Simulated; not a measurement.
# Ba2Pd2Sb2, a composed functional: a self-consistent calculation at fixed positions

Program: an electronic-structure code (development build), plane waves with its own PAW datasets. The cell is a known structure type with other elements put in, then strained and with its atoms displaced. It was generated, and needn't be a real material.

## Input

Lengths are in Å, energies in eV and positions fractional. Keys for the starting density, mixing and convergence are left out.

```yaml
crystal:
  lattice:
    - [2.36467, 4.151004, 0.036537]
    - [-2.086895, 3.99063, 0.053352]
    - [-0.032976, 0.101776, 9.035152]
  atoms:
    - { symbol: Ba, position: [0.945298, 0.076231, 0.987911] }
    - { symbol: Ba, position: [0.047334, 0.977998, 0.528225] }
    - { symbol: Pd, position: [0.357669, 0.32664, 0.258001] }
    - { symbol: Pd, position: [0.644256, 0.683549, 0.73589] }
    - { symbol: Sb, position: [0.294784, 0.396205, 0.770292] }
    - { symbol: Sb, position: [0.722733, 0.681948, 0.243669] }
kpoints:
  mp_grid: { grid: [5, 5, 2], shift: [0.5, 0.0, 0.5] }
magnetization:
  spin_polarized: false
scf:
  occupations: { method: fermi_dirac }
  lower_state_search: "off"
hamiltonian:
  pseudopotentials: { kind: paw }
  xc: { exchange: r2scan, correlation: pbe }
basis:
  ecutwfc: 500
```

## Result

- Free energy: -38900.5951 eV per cell, -6483.4325 eV per atom (its zero depends on the PAW datasets)
- Energy extrapolated to zero smearing: -38900.5360 eV per cell
- Valence electrons: 86
- k-points at the start of the run: 25
- Spin: not polarised

Electrons near each atom are the smooth valence density's integral over a sphere (radii in Å: Ba 1.40, Pd 1.40, Sb 1.40). The spheres may overlap, only waves up to 11 Å⁻¹ are summed, and the values aren't ionic charges.

| Atom | Electrons |
|---|---|
| Ba 1 | 7.44 |
| Ba 2 | 7.43 |
| Pd 3 | 17.40 |
| Pd 4 | 17.43 |
| Sb 5 | 13.38 |
| Sb 6 | 13.31 |

Long-wave Fourier components of the smooth valence density, as its integral over the cell times exp(-iG·r), in electrons:

| h k l | d, Å | Re | Im |
|---|---|---|---|
| 0 0 1 | 9.033 | 0.10 | 2.06 |
| 0 0 2 | 4.517 | -40.6 | -0.26 |
| 1 1 0 | 4.062 | -15.0 | 2.99 |
| 1 0 0 | 4.019 | -12.4 | 0.57 |
| 0 1 0 | 3.788 | -15.5 | 1.96 |
| 1 1 1 | 3.737 | 8.90 | 6.74 |
| 1 0 1 | 3.677 | 0.00 | 1.80 |
| 1 1 -1 | 3.674 | -8.71 | -3.56 |
| 1 0 -1 | 3.667 | 1.39 | 1.47 |
| 0 1 1 | 3.516 | -9.04 | -5.52 |
| 0 1 -1 | 3.471 | 7.37 | -1.49 |
| 1 1 2 | 3.055 | 21.9 | -4.94 |
| 0 0 3 | 3.011 | 0.91 | 3.30 |
| 1 0 2 | 3.008 | 29.5 | -0.87 |

This state isn't known to be the ground state.
